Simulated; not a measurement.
# Mn2F6, r2SCAN: a self-consistent calculation at fixed positions

Program: an electronic-structure code (development build), plane waves with its own PAW datasets. The cell is a known structure type with other elements put in, then strained and with its atoms displaced. It was generated, and needn't be a real material.

## Input

Lengths are in Å, energies in eV and positions fractional. Keys for the starting density, mixing and convergence are left out.

```yaml
crystal:
  lattice:
    - [2.2039, -1.593425, -4.028647]
    - [-0.000815, 2.742682, -4.03835]
    - [3.141075, 1.603765, 4.036745]
  atoms:
    - { symbol: Mn, position: [0.000951, 0.996505, 0.997462] }
    - { symbol: Mn, position: [0.498427, 0.50933, 0.505424] }
    - { symbol: F, position: [0.900379, 0.596001, 0.742722] }
    - { symbol: F, position: [0.240725, 0.925185, 0.753232] }
    - { symbol: F, position: [0.591565, 0.263879, 0.756572] }
    - { symbol: F, position: [0.097627, 0.415047, 0.263778] }
    - { symbol: F, position: [0.750461, 0.079992, 0.242092] }
    - { symbol: F, position: [0.420047, 0.732838, 0.250718] }
kpoints:
  mp_grid: { grid: [5, 5, 4], shift: [0.0, 0.0, 0.5] }
magnetization:
  spin_polarized: false
scf:
  occupations: { method: gaussian, width: 0.117 }
  lower_state_search: "off"
hamiltonian:
  pseudopotentials: { kind: paw }
  xc: r2scan
total_charge: 1
basis:
  ecutwfc: 500
```

## Result

- Free energy: -12670.0915 eV per cell, -1583.7614 eV per atom (its zero depends on the PAW datasets)
- Energy extrapolated to zero smearing: -12670.0387 eV per cell
- Valence electrons: 71
- k-points at the start of the run: 50
- Spin: not polarised

Electrons near each atom are the smooth valence density's integral over a sphere (radii in Å: Mn 1.40, F 0.96). The spheres may overlap, only waves up to 11 Å⁻¹ are summed, and the values aren't ionic charges.

| Atom | Electrons |
|---|---|
| Mn 1 | 14.52 |
| Mn 2 | 14.70 |
| F 3 | 6.65 |
| F 4 | 6.64 |
| F 5 | 6.64 |
| F 6 | 6.63 |
| F 7 | 6.62 |
| F 8 | 6.64 |

Long-wave Fourier components of the smooth valence density, as its integral over the cell times exp(-iG·r), in electrons:

| h k l | d, Å | Re | Im |
|---|---|---|---|
| 0 0 1 | 4.559 | -0.15 | 0.60 |
| 0 1 0 | 4.037 | -0.65 | 1.09 |
| 1 1 -1 | 4.034 | -0.27 | 0.17 |
| 1 0 0 | 4.016 | -0.15 | 0.28 |
| 0 1 -1 | 3.591 | 23.1 | -0.89 |
| 1 1 0 | 3.589 | 23.0 | -0.12 |
| 1 0 -1 | 3.587 | 22.2 | 0.19 |
| 0 1 1 | 2.660 | 19.4 | -0.36 |
| 1 1 -2 | 2.658 | 17.4 | 0.14 |
| 1 0 1 | 2.649 | 17.0 | 0.71 |
| 1 2 -1 | 2.441 | 1.40 | -0.19 |
| 1 -1 0 | 2.432 | 5.89 | 0.22 |
| 2 1 -1 | 2.430 | 3.23 | -0.06 |
| 1 0 -2 | 2.296 | -0.95 | -1.29 |

This state isn't known to be the ground state.
